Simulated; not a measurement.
# K2LiCrF6, a composed functional: a self-consistent calculation at fixed positions

Program: an electronic-structure code (development build), plane waves with its own PAW datasets. The cell is a known structure type with other elements put in, at an estimated volume. It was generated, and needn't be a real material.

## Input

Lengths are in Å, energies in eV and positions fractional. Keys for the starting density, mixing and convergence are left out.

```yaml
crystal:
  lattice:
    - [0.0, 3.938646, 3.938646]
    - [3.938646, 0.0, 3.938646]
    - [3.938646, 3.938646, 0.0]
  atoms:
    - { symbol: K, position: [0.25, 0.25, 0.25] }
    - { symbol: K, position: [0.75, 0.75, 0.75] }
    - { symbol: Li, position: [0.5, 0.5, 0.5] }
    - { symbol: Cr, position: [0.0, 0.0, 0.0], spin: 3.0 }
    - { symbol: F, position: [0.7689, 0.2311, 0.2311] }
    - { symbol: F, position: [0.2311, 0.7689, 0.2311] }
    - { symbol: F, position: [0.2311, 0.7689, 0.7689] }
    - { symbol: F, position: [0.7689, 0.2311, 0.7689] }
    - { symbol: F, position: [0.2311, 0.2311, 0.7689] }
    - { symbol: F, position: [0.7689, 0.7689, 0.2311] }
kpoints:
  mp_grid: { grid: [4, 4, 4], shift: [0.0, 0.0, 0.0] }
magnetization:
  spin_polarized: true
scf:
  occupations: { method: methfessel_paxton, width: 0.2773 }
hamiltonian:
  pseudopotentials: { kind: paw }
  xc: { exchange: rpw86, correlation: none }
basis:
  ecutwfc: 420
```

## Result

- Free energy: -11497.5898 eV per cell, -1149.7590 eV per atom (its zero depends on the PAW datasets)
- Energy extrapolated to zero smearing: -11497.5898 eV per cell
- Valence electrons: 77
- k-points at the start of the run: 8
- Spin: collinear
- Total spin moment of the cell: about 3.0 μB

Electrons near each atom are the smooth valence density's integral over a sphere (radii in Å: K 1.40, Li 1.40, Cr 1.40, F 0.96). The spheres may overlap, only waves up to 11 Å⁻¹ are summed, and the values aren't ionic charges. The spin moments are the program's own, from other spheres that don't overlap.

| Atom | Electrons | Spin moment, μB |
|---|---|---|
| K 1 | 7.87 | 0.00 |
| K 2 | 7.87 | 0.00 |
| Li 3 | 2.99 | 0.00 |
| Cr 4 | 15.50 | 2.25 |
| F 5 | 6.77 | 0.03 |
| F 6 | 6.77 | 0.03 |
| F 7 | 6.77 | 0.03 |
| F 8 | 6.77 | 0.03 |
| F 9 | 6.77 | 0.03 |
| F 10 | 6.77 | 0.03 |

Long-wave Fourier components of the smooth valence density, as its integral over the cell times exp(-iG·r), in electrons:

| h k l | d, Å | Re | Im |
|---|---|---|---|
| 0 0 1 | 4.548 | 13.5 | 0.00 |
| 0 1 0 | 4.548 | 13.5 | 0.00 |
| 1 0 0 | 4.548 | 13.5 | 0.00 |
| 1 1 1 | 4.548 | 13.5 | 0.00 |
| 0 1 1 | 3.939 | 13.0 | 0.00 |
| 1 0 1 | 3.939 | 13.0 | 0.00 |
| 1 1 0 | 3.939 | 13.0 | 0.00 |
| 0 1 -1 | 2.785 | 9.98 | 0.00 |
| 1 0 -1 | 2.785 | 9.98 | 0.00 |
| 1 1 2 | 2.785 | 9.98 | 0.00 |
| 1 2 1 | 2.785 | 9.98 | 0.00 |
| 1 -1 0 | 2.785 | 9.98 | 0.00 |
| 2 1 1 | 2.785 | 9.98 | 0.00 |
| 0 1 2 | 2.375 | 5.16 | 0.00 |

This state isn't known to be the ground state.
